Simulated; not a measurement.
# I2O2Cl2, PBE: a self-consistent calculation at fixed positions

Program: an electronic-structure code (development build), plane waves with its own PAW datasets. The cell is strained, with displaced atoms. It was generated, and needn't be a real material.

## Input

Lengths are in Å, energies in eV and positions fractional. Keys for the starting density, mixing and convergence are left out.

```yaml
crystal:
  lattice:
    - [3.952741, -0.103967, -0.028012]
    - [-0.090105, 3.563849, 0.003943]
    - [-0.055679, 0.009044, 7.909825]
  atoms:
    - { symbol: I, position: [0.980093, 0.497043, 0.128225] }
    - { symbol: I, position: [0.494742, 3.3e-05, 0.890217] }
    - { symbol: O, position: [0.993048, 0.996514, 0.975909] }
    - { symbol: O, position: [0.505905, 0.521047, 0.033282] }
    - { symbol: Cl, position: [0.989549, 0.998416, 0.341876] }
    - { symbol: Cl, position: [0.499347, 0.483883, 0.651117] }
kpoints:
  mp_grid: { grid: [5, 5, 3], shift: [0.5, 0.5, 0.0] }
magnetization:
  spin_polarized: false
scf:
  occupations: { method: fermi_dirac }
  lower_state_search: "off"
hamiltonian:
  pseudopotentials: { kind: paw }
  xc: pbe
basis:
  ecutwfc: 420
```

## Result

- Free energy: -18307.8873 eV per cell, -3051.3146 eV per atom (its zero depends on the PAW datasets)
- Energy extrapolated to zero smearing: -18307.8397 eV per cell
- Valence electrons: 60
- k-points at the start of the run: 38
- Spin: not polarised

Electrons near each atom are the smooth valence density's integral over a sphere (radii in Å: I 1.40, O 0.95, Cl 1.28). The spheres may overlap, only waves up to 11 Å⁻¹ are summed, and the values aren't ionic charges.

| Atom | Electrons |
|---|---|
| I 1 | 15.42 |
| I 2 | 15.40 |
| O 3 | 5.79 |
| O 4 | 5.82 |
| Cl 5 | 6.30 |
| Cl 6 | 6.23 |

Long-wave Fourier components of the smooth valence density, as its integral over the cell times exp(-iG·r), in electrons:

| h k l | d, Å | Re | Im |
|---|---|---|---|
| 0 0 1 | 7.909 | 26.6 | -1.75 |
| 0 0 2 | 3.955 | 7.75 | -0.98 |
| 1 0 0 | 3.949 | -0.14 | 1.80 |
| 0 1 0 | 3.560 | 0.04 | 0.12 |
| 1 0 -1 | 3.553 | -2.25 | 21.5 |
| 1 0 1 | 3.513 | 0.79 | -19.5 |
| 0 1 1 | 3.249 | 1.37 | 10.4 |
| 0 1 -1 | 3.244 | 0.76 | -8.89 |
| 1 0 -2 | 2.814 | -3.55 | 9.86 |
| 1 0 2 | 2.775 | -0.97 | -9.62 |
| 1 -1 0 | 2.715 | -4.24 | -0.93 |
| 0 1 2 | 2.648 | 1.74 | 26.5 |
| 0 1 -2 | 2.644 | 2.31 | -25.2 |
| 0 0 3 | 2.636 | 1.60 | 1.68 |

This state isn't known to be the ground state.
